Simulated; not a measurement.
# Te4In4Br4Ga, a composed functional: a self-consistent calculation at fixed positions

Program: an electronic-structure code (development build), plane waves with its own PAW datasets. The cell is a crystal's, with a point defect. It was generated, and needn't be a real material.

## Input

Lengths are in Å, energies in eV and positions fractional. Keys for the starting density, mixing and convergence are left out.

```yaml
crystal:
  lattice:
    - [7.310197, 0.042689, 0.052226]
    - [0.044007, 7.384894, -0.057676]
    - [3.517097, -0.036043, 7.342593]
  atoms:
    - { symbol: Te, position: [0.775385, 0.134616, 0.440313] }
    - { symbol: Te, position: [0.726625, 0.628443, 0.058904] }
    - { symbol: Te, position: [0.222444, 0.866026, 0.556421] }
    - { symbol: Te, position: [0.284176, 0.378388, 0.93642] }
    - { symbol: In, position: [0.857536, 0.292103, 0.118692] }
    - { symbol: In, position: [0.643412, 0.795085, 0.379693] }
    - { symbol: In, position: [0.138903, 0.703752, 0.880953] }
    - { symbol: In, position: [0.355925, 0.197562, 0.614626] }
    - { symbol: Br, position: [0.759193, 0.101555, 0.920163] }
    - { symbol: Br, position: [0.729273, 0.60286, 0.58365] }
    - { symbol: Br, position: [0.234919, 0.891215, 0.080436] }
    - { symbol: Br, position: [0.269613, 0.400818, 0.412939] }
    - { symbol: Ga, position: [0.497114, 0.932458, 0.77116] }
kpoints:
  mp_grid: { grid: [3, 3, 3], shift: [0.0, 0.5, 0.5] }
magnetization:
  spin_polarized: false
scf:
  occupations: { method: fermi_dirac }
  lower_state_search: "off"
hamiltonian:
  pseudopotentials: { kind: paw }
  xc: { exchange: r2scan, correlation: pbe }
total_charge: 1
basis:
  ecutwfc: 500
```

## Result

- Free energy: -65396.6975 eV per cell, -5030.5152 eV per atom (its zero depends on the PAW datasets)
- Energy extrapolated to zero smearing: -65396.6974 eV per cell
- Valence electrons: 156
- k-points at the start of the run: 14
- Spin: not polarised

Electrons near each atom are the smooth valence density's integral over a sphere (radii in Å: Te 1.40, In 1.40, Br 1.40, Ga 1.40). The spheres may overlap, only waves up to 11 Å⁻¹ are summed, and the values aren't ionic charges.

| Atom | Electrons |
|---|---|
| Te 1 | 14.16 |
| Te 2 | 14.15 |
| Te 3 | 14.13 |
| Te 4 | 14.13 |
| In 5 | 11.46 |
| In 6 | 11.49 |
| In 7 | 11.52 |
| In 8 | 11.48 |
| Br 9 | 6.15 |
| Br 10 | 6.13 |
| Br 11 | 6.21 |
| Br 12 | 6.12 |
| Ga 13 | 11.88 |

Long-wave Fourier components of the smooth valence density, as its integral over the cell times exp(-iG·r), in electrons:

| h k l | d, Å | Re | Im |
|---|---|---|---|
| 0 1 0 | 7.384 | 10.1 | 5.60 |
| 0 0 1 | 7.317 | 1.33 | 11.6 |
| 1 0 0 | 6.570 | -12.4 | 0.18 |
| 1 0 1 | 6.509 | 44.7 | -11.0 |
| 0 1 -1 | 5.238 | -21.5 | -8.71 |
| 0 1 1 | 5.157 | -31.2 | 10.9 |
| 1 1 0 | 4.951 | -8.50 | -3.53 |
| 1 1 1 | 4.891 | -15.8 | -9.32 |
| 1 -1 1 | 4.875 | 13.9 | -9.06 |
| 1 -1 0 | 4.866 | -10.9 | 3.97 |
| 1 0 -1 | 4.079 | -18.1 | 11.0 |
| 1 0 2 | 4.036 | 10.3 | -3.10 |
| 0 2 0 | 3.692 | -21.0 | 6.41 |
| 0 0 2 | 3.658 | 33.4 | 3.43 |

This state isn't known to be the ground state.
